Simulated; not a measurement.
# S8Na4Al4, r2SCAN: a self-consistent calculation at fixed positions

Program: an electronic-structure code (development build), plane waves with its own PAW datasets. The cell is a known structure type with other elements put in, at an estimated volume. It was generated, and needn't be a real material.

## Input

Lengths are in Å, energies in eV and positions fractional. Keys for the starting density, mixing and convergence are left out.

```yaml
crystal:
  lattice:
    - [4.073624, 0.0, 4.065658]
    - [0.0, 11.090336, 0.0]
    - [-3.659457, 0.0, 4.065658]
  atoms:
    - { symbol: S, position: [0.5922, 0.1242, 0.2247] }
    - { symbol: S, position: [0.4078, 0.6242, 0.2753] }
    - { symbol: S, position: [0.4078, 0.8758, 0.7753] }
    - { symbol: S, position: [0.5922, 0.3758, 0.7247] }
    - { symbol: Na, position: [0.5095, 0.1246, 0.7313] }
    - { symbol: Na, position: [0.4905, 0.6246, 0.7687] }
    - { symbol: Na, position: [0.4905, 0.8754, 0.2687] }
    - { symbol: Na, position: [0.5095, 0.3754, 0.2313] }
    - { symbol: S, position: [0.0232, 0.1607, 0.6303] }
    - { symbol: S, position: [0.9768, 0.6607, 0.8697] }
    - { symbol: S, position: [0.9768, 0.8393, 0.3697] }
    - { symbol: S, position: [0.0232, 0.3393, 0.1303] }
    - { symbol: Al, position: [0.9606, 0.1416, 0.2221] }
    - { symbol: Al, position: [0.0394, 0.6416, 0.2779] }
    - { symbol: Al, position: [0.0394, 0.8584, 0.7779] }
    - { symbol: Al, position: [0.9606, 0.3584, 0.7221] }
kpoints:
  mp_grid: { grid: [3, 2, 4], shift: [0.5, 0.5, 0.5] }
magnetization:
  spin_polarized: false
scf:
  occupations: { method: fermi_dirac, width: 0.0108 }
  lower_state_search: "off"
hamiltonian:
  pseudopotentials: { kind: paw }
  xc: r2scan
basis:
  ecutwfc: 500
```

## Result

- Free energy: -15377.2961 eV per cell, -961.0810 eV per atom (its zero depends on the PAW datasets)
- Energy extrapolated to zero smearing: -15377.2961 eV per cell
- Valence electrons: 96
- k-points at the start of the run: 6
- Spin: not polarised

Electrons near each atom are the smooth valence density's integral over a sphere (radii in Å: S 1.32, Na 1.40, Al 1.40). The spheres may overlap, only waves up to 11 Å⁻¹ are summed, and the values aren't ionic charges.

| Atom | Electrons |
|---|---|
| S 1 | 5.43 |
| S 2 | 5.43 |
| S 3 | 5.43 |
| S 4 | 5.43 |
| Na 5 | 8.31 |
| Na 6 | 8.31 |
| Na 7 | 8.31 |
| Na 8 | 8.31 |
| S 9 | 5.42 |
| S 10 | 5.42 |
| S 11 | 5.42 |
| S 12 | 5.42 |
| Al 13 | 2.26 |
| Al 14 | 2.26 |
| Al 15 | 2.26 |
| Al 16 | 2.26 |

Long-wave Fourier components of the smooth valence density, as the integral over the cell of the density times exp(-iG·r), in electrons:

| h k l | d, Å | Re | Im |
|---|---|---|---|
| 1 0 0 | 5.748 | -23.0 | 0.00 |
| 0 2 0 | 5.545 | -9.70 | 0.00 |
| 1 1 0 | 5.103 | 7.78 | 0.00 |
| 1 -1 0 | 5.103 | -7.78 | 0.00 |
| 0 1 1 | 4.901 | -6.70 | 0.00 |
| 0 1 -1 | 4.901 | -6.70 | 0.00 |
| 1 2 0 | 3.991 | -8.13 | 0.00 |
| 1 -2 0 | 3.991 | -8.13 | 0.00 |
| 0 2 1 | 3.892 | 20.4 | 0.00 |
| 0 2 -1 | 3.892 | -20.4 | 0.00 |
| 1 1 1 | 3.817 | 2.15 | 0.00 |
| 1 -1 1 | 3.817 | 2.15 | 0.00 |
| 1 1 -1 | 3.647 | -9.91 | 0.00 |
| 1 -1 -1 | 3.647 | -9.91 | 0.00 |

This state isn't known to be the ground state.
